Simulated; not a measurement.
# Cu2FeSnS4, r2SCAN +U: a self-consistent calculation at fixed positions

Program: an electronic-structure code (development build), plane waves with its own PAW datasets. The cell is strained, with displaced atoms. It was generated, and needn't be a real material.

## Input

Lengths are in Å, energies in eV and positions fractional. Keys for the starting density, mixing and convergence are left out.

```yaml
crystal:
  lattice:
    - [-0.007192, 5.51442, -0.162927]
    - [5.194786, -0.007192, 0.076806]
    - [2.51821, 2.913955, -5.141756]
  atoms:
    - { symbol: Cu, position: [0.747924, 0.244406, 0.496971] }
    - { symbol: Cu, position: [0.249103, 0.756963, 0.500218] }
    - { symbol: Fe, position: [0.003864, 0.003394, 0.003] }
    - { symbol: Sn, position: [0.494688, 0.498082, 0.008288] }
    - { symbol: S, position: [0.626524, 0.623271, 0.261179] }
    - { symbol: S, position: [0.377172, 0.885463, 0.742978] }
    - { symbol: S, position: [0.115672, 0.113572, 0.258088] }
    - { symbol: S, position: [0.878871, 0.367036, 0.740155] }
kpoints:
  mp_grid: { grid: [4, 4, 4], shift: [0.5, 0.5, 0.0] }
magnetization:
  spin_polarized: true
scf:
  occupations: { method: fermi_dirac }
hamiltonian:
  pseudopotentials: { kind: paw }
  xc: r2scan
  hubbard:
    projectors: all-electron-ortho-atomic
    sites:
      - { species: Cu, l: d, u_eff: 1.46 }
      - { species: Fe, l: d, u_eff: 5.97 }
basis:
  ecutwfc: 500
```

## Result

- Free energy: -27411.5897 eV per cell, -3426.4487 eV per atom (its zero depends on the PAW datasets)
- Energy extrapolated to zero smearing: -27411.5896 eV per cell
- Valence electrons: 92
- k-points at the start of the run: 32
- Spin: collinear
- Total spin moment of the cell: about 4.0 μB

Electrons near each atom are the smooth valence density's integral over a sphere (radii in Å: Cu 1.40, Fe 1.40, Sn 1.40, S 1.32). The spheres may overlap, only waves up to 11 Å⁻¹ are summed, and the values aren't ionic charges. The spin moments are the program's own, from other spheres that don't overlap.

| Atom | Electrons | Spin moment, μB |
|---|---|---|
| Cu 1 | 19.02 | 0.03 |
| Cu 2 | 18.89 | 0.03 |
| Fe 3 | 15.57 | 3.41 |
| Sn 4 | 12.57 | 0.01 |
| S 5 | 5.63 | 0.02 |
| S 6 | 5.65 | 0.03 |
| S 7 | 5.71 | 0.02 |
| S 8 | 5.61 | 0.02 |

Long-wave Fourier components of the smooth valence density, as the integral over the cell of the density times exp(-iG·r), in electrons:

| h k l | d, Å | Re | Im |
|---|---|---|---|
| 0 0 1 | 5.090 | -10.4 | -1.12 |
| 1 0 1 | 4.972 | 3.51 | -0.68 |
| 1 0 0 | 4.724 | 2.96 | -0.51 |
| 0 1 0 | 4.682 | 4.70 | -0.58 |
| 0 1 1 | 4.572 | 1.82 | 0.04 |
| 1 -1 0 | 3.780 | -9.77 | -0.33 |
| 1 1 1 | 3.776 | -9.78 | -1.17 |
| 1 -1 1 | 3.131 | 49.5 | -11.3 |
| 1 1 2 | 3.062 | 48.9 | 10.2 |
| 1 1 0 | 3.003 | 48.8 | -10.6 |
| 1 0 2 | 2.971 | 2.38 | -0.38 |
| 1 -1 -1 | 2.947 | 48.2 | 11.2 |
| 0 1 -1 | 2.880 | 2.15 | -0.61 |
| 1 0 -1 | 2.813 | 2.99 | -0.69 |

This state isn't known to be the ground state.
